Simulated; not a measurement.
# V4O8Zn2, PBE +U: a self-consistent calculation at fixed positions

Program: an electronic-structure code (development build), plane waves with its own PAW datasets. The cell is a known structure type with other elements put in, at an estimated volume. It was generated, and needn't be a real material.

## Input

Lengths are in Å, energies in eV and positions fractional. Keys for the starting density, mixing and convergence are left out.

```yaml
crystal:
  lattice:
    - [0.0, 4.24271394, 4.24271394]
    - [4.24271394, 0.0, 4.24271394]
    - [4.24271394, 4.24271394, 0.0]
  atoms:
    - { symbol: V, position: [0.625, 0.625, 0.625] }
    - { symbol: V, position: [0.125, 0.625, 0.625] }
    - { symbol: V, position: [0.625, 0.625, 0.125] }
    - { symbol: V, position: [0.625, 0.125, 0.625] }
    - { symbol: O, position: [0.38, 0.38, 0.38] }
    - { symbol: O, position: [0.39, 0.87, 0.87] }
    - { symbol: O, position: [0.38, 0.38, 0.86] }
    - { symbol: O, position: [0.87, 0.39, 0.87] }
    - { symbol: O, position: [0.86, 0.38, 0.38] }
    - { symbol: O, position: [0.87, 0.87, 0.87] }
    - { symbol: O, position: [0.38, 0.86, 0.38] }
    - { symbol: O, position: [0.87, 0.87, 0.39] }
    - { symbol: Zn, position: [0.0, 0.0, 0.0] }
    - { symbol: Zn, position: [0.25, 0.25, 0.25] }
kpoints:
  mp_grid: { grid: [4, 4, 4], shift: [0.0, 0.0, 0.0] }
magnetization:
  spin_polarized: true
scf:
  occupations: { method: fermi_dirac }
hamiltonian:
  pseudopotentials: { kind: paw }
  xc: pbe
  hubbard: { projectors: atomic, sites: [{ species: V, l: d, u_eff: 2.63 }] }
basis:
  ecutwfc: 420
```

## Result

- Free energy: -22826.4207 eV per cell, -1630.4586 eV per atom (its zero depends on the PAW datasets)
- Energy extrapolated to zero smearing: -22826.4194 eV per cell
- Valence electrons: 124
- k-points at the start of the run: 36 (the crystal's symmetry wasn't imposed)
- Spin: collinear
- Total spin moment of the cell: about 0.0 μB

Electrons near each atom are the smooth valence density's integral over a sphere (radii in Å: V 1.40, O 0.95, Zn 1.40). The spheres may overlap, only waves up to 11 Å⁻¹ are summed, and the values aren't ionic charges. The spin moments are the program's own, from other spheres that don't overlap.

| Atom | Electrons | Spin moment, μB |
|---|---|---|
| V 1 | 12.46 | 1.54 |
| V 2 | 12.46 | -1.54 |
| V 3 | 12.46 | 1.57 |
| V 4 | 12.46 | -1.57 |
| O 5 | 5.73 | 0.03 |
| O 6 | 5.73 | -0.03 |
| O 7 | 5.73 | 0.00 |
| O 8 | 5.73 | 0.00 |
| O 9 | 5.73 | -0.03 |
| O 10 | 5.73 | 0.03 |
| O 11 | 5.73 | 0.00 |
| O 12 | 5.73 | 0.00 |
| Zn 13 | 12.17 | 0.00 |
| Zn 14 | 12.17 | 0.00 |

Long-wave Fourier components of the smooth valence density, as its integral over the cell times exp(-iG·r), in electrons:

| h k l | d, Å | Re | Im |
|---|---|---|---|
| 0 0 1 | 4.899 | -6.25 | 6.25 |
| 0 1 0 | 4.899 | -6.25 | 6.25 |
| 1 0 0 | 4.899 | -6.23 | 6.23 |
| 1 1 1 | 4.899 | -6.24 | -6.24 |
| 0 1 -1 | 3.000 | 17.0 | 0.00 |
| 1 0 -1 | 3.000 | 17.0 | 0.00 |
| 1 1 2 | 3.000 | 17.0 | 0.00 |
| 1 2 1 | 3.000 | 17.0 | 0.00 |
| 1 -1 0 | 3.000 | 17.0 | 0.00 |
| 2 1 1 | 3.000 | 17.0 | 0.00 |
| 0 1 2 | 2.558 | 17.6 | 17.6 |
| 0 2 1 | 2.558 | 17.6 | 17.6 |
| 1 0 2 | 2.558 | 17.7 | 17.7 |
| 1 1 -1 | 2.558 | 17.7 | -17.7 |

This state isn't known to be the ground state.
